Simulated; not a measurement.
# PbTiO3, r2SCAN: a self-consistent calculation at fixed positions

Program: an electronic-structure code (development build), plane waves with its own PAW datasets. The cell matches entry 2107521 of the Crystallography Open Database, at 1.020 times its volume per atom.

## Input

Lengths are in Å, energies in eV and positions fractional. Keys for the starting density, mixing and convergence are left out.

```yaml
crystal:
  lattice:
    - [3.92511281, 0.0, 0.0]
    - [0.0, 3.92511281, 0.0]
    - [0.0, 0.0, 4.17747888]
  atoms:
    - { symbol: Pb, position: [0.0, 0.0, 0.0] }
    - { symbol: Ti, position: [0.5, 0.5, 0.5382] }
    - { symbol: O, position: [0.5, 0.5, 0.113] }
    - { symbol: O, position: [0.5, 0.0, 0.615] }
    - { symbol: O, position: [0.0, 0.5, 0.615] }
kpoints:
  mp_grid: { grid: [5, 5, 4], shift: [0.5, 0.5, 0.0] }
magnetization:
  spin_polarized: false
scf:
  occupations: { method: fermi_dirac }
  lower_state_search: "off"
hamiltonian:
  pseudopotentials: { kind: paw }
  xc: r2scan
basis:
  ecutwfc: 500
```

## Result

- Free energy: -16135.8784 eV per cell, -3227.1757 eV per atom (its zero depends on the PAW datasets)
- Energy extrapolated to zero smearing: -16135.8784 eV per cell
- Valence electrons: 44
- k-points at the start of the run: 18
- Spin: not polarised

Electrons near each atom are the smooth valence density's integral over a sphere (radii in Å: Pb 1.40, Ti 1.40, O 0.95). The spheres may overlap, only waves up to 11 Å⁻¹ are summed, and the values aren't ionic charges.

| Atom | Electrons |
|---|---|
| Pb 1 | 11.81 |
| Ti 2 | 11.90 |
| O 3 | 5.72 |
| O 4 | 5.73 |
| O 5 | 5.73 |

Long-wave Fourier components of the smooth valence density, as its integral over the cell times exp(-iG·r), in electrons:

| h k l | d, Å | Re | Im |
|---|---|---|---|
| 0 0 1 | 4.178 | -2.77 | 5.54 |
| 0 1 0 | 3.925 | -4.33 | 0.00 |
| 1 0 0 | 3.925 | -4.33 | 0.00 |
| 0 1 1 | 2.861 | 10.5 | 1.21 |
| 0 1 -1 | 2.861 | 10.5 | -1.21 |
| 1 0 1 | 2.861 | 10.5 | 1.21 |
| 1 0 -1 | 2.861 | 10.5 | -1.21 |
| 1 1 0 | 2.776 | 9.25 | 0.00 |
| 1 -1 0 | 2.776 | 9.25 | 0.00 |
| 1 1 1 | 2.312 | 8.18 | -5.92 |
| 1 1 -1 | 2.312 | 8.18 | 5.92 |
| 1 -1 1 | 2.312 | 8.18 | -5.92 |
| 1 -1 -1 | 2.312 | 8.18 | 5.92 |
| 0 0 2 | 2.089 | 10.3 | -12.0 |

This state isn't known to be the ground state.
